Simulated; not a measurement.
# Ge4Cu4La2, revPBE: a self-consistent calculation at fixed positions

Program: an electronic-structure code (development build), plane waves with its own PAW datasets. The cell is a known structure type with other elements put in, at an estimated volume. It was generated, and needn't be a real material.

## Input

Lengths are in Å, energies in eV and positions fractional. Keys for the starting density, mixing and convergence are left out.

```yaml
crystal:
  lattice:
    - [4.248933, 0.0, 0.0]
    - [0.0, 4.248933, 0.0]
    - [0.0, 0.0, 10.002696]
  atoms:
    - { symbol: Ge, position: [0.0, 0.5, 0.8785] }
    - { symbol: Ge, position: [0.5, 0.0, 0.1215] }
    - { symbol: Cu, position: [0.0, 0.5, 0.6303] }
    - { symbol: Cu, position: [0.5, 0.0, 0.3697] }
    - { symbol: La, position: [0.0, 0.5, 0.239] }
    - { symbol: La, position: [0.5, 0.0, 0.761] }
    - { symbol: Ge, position: [0.0, 0.0, 0.5] }
    - { symbol: Ge, position: [0.5, 0.5, 0.5] }
    - { symbol: Cu, position: [0.0, 0.0, 0.0] }
    - { symbol: Cu, position: [0.5, 0.5, 0.0] }
kpoints:
  mp_grid: { grid: [4, 4, 2], shift: [0.0, 0.0, 0.5] }
magnetization:
  spin_polarized: false
scf:
  occupations: { method: gaussian, width: 0.1672 }
  lower_state_search: "off"
hamiltonian:
  pseudopotentials: { kind: paw }
  xc: revpbe
basis:
  ecutwfc: 420
```

## Result

- Free energy: -56230.9438 eV per cell, -5623.0944 eV per atom (its zero depends on the PAW datasets)
- Energy extrapolated to zero smearing: -56230.9287 eV per cell
- Valence electrons: 154
- k-points at the start of the run: 6
- Spin: not polarised

Electrons near each atom are the smooth valence density's integral over a sphere (radii in Å: Ge 1.40, Cu 1.40, La 1.40). The spheres may overlap, only waves up to 11 Å⁻¹ are summed, and the values aren't ionic charges.

| Atom | Electrons |
|---|---|
| Ge 1 | 13.26 |
| Ge 2 | 13.26 |
| Cu 3 | 18.82 |
| Cu 4 | 18.82 |
| La 5 | 8.23 |
| La 6 | 8.23 |
| Ge 7 | 13.07 |
| Ge 8 | 13.07 |
| Cu 9 | 18.81 |
| Cu 10 | 18.81 |

Long-wave Fourier components of the smooth valence density, as the integral over the cell of the density times exp(-iG·r), in electrons:

| h k l | d, Å | Re | Im |
|---|---|---|---|
| 0 0 1 | 10.003 | 5.65 | 0.00 |
| 0 0 2 | 5.001 | 42.3 | 0.00 |
| 0 1 1 | 3.911 | 0.00 | -27.2 |
| 0 1 -1 | 3.911 | 0.00 | 27.2 |
| 1 0 1 | 3.911 | 0.00 | 27.2 |
| 1 0 -1 | 3.911 | 0.00 | -27.2 |
| 0 0 3 | 3.334 | 18.1 | 0.00 |
| 0 1 2 | 3.238 | 0.00 | 11.1 |
| 0 1 -2 | 3.238 | 0.00 | -11.1 |
| 1 0 2 | 3.238 | 0.00 | -11.1 |
| 1 0 -2 | 3.238 | 0.00 | 11.1 |
| 1 1 0 | 3.004 | -7.81 | 0.00 |
| 1 -1 0 | 3.004 | -7.81 | 0.00 |
| 1 1 1 | 2.877 | 15.0 | 0.00 |

This state isn't known to be the ground state.
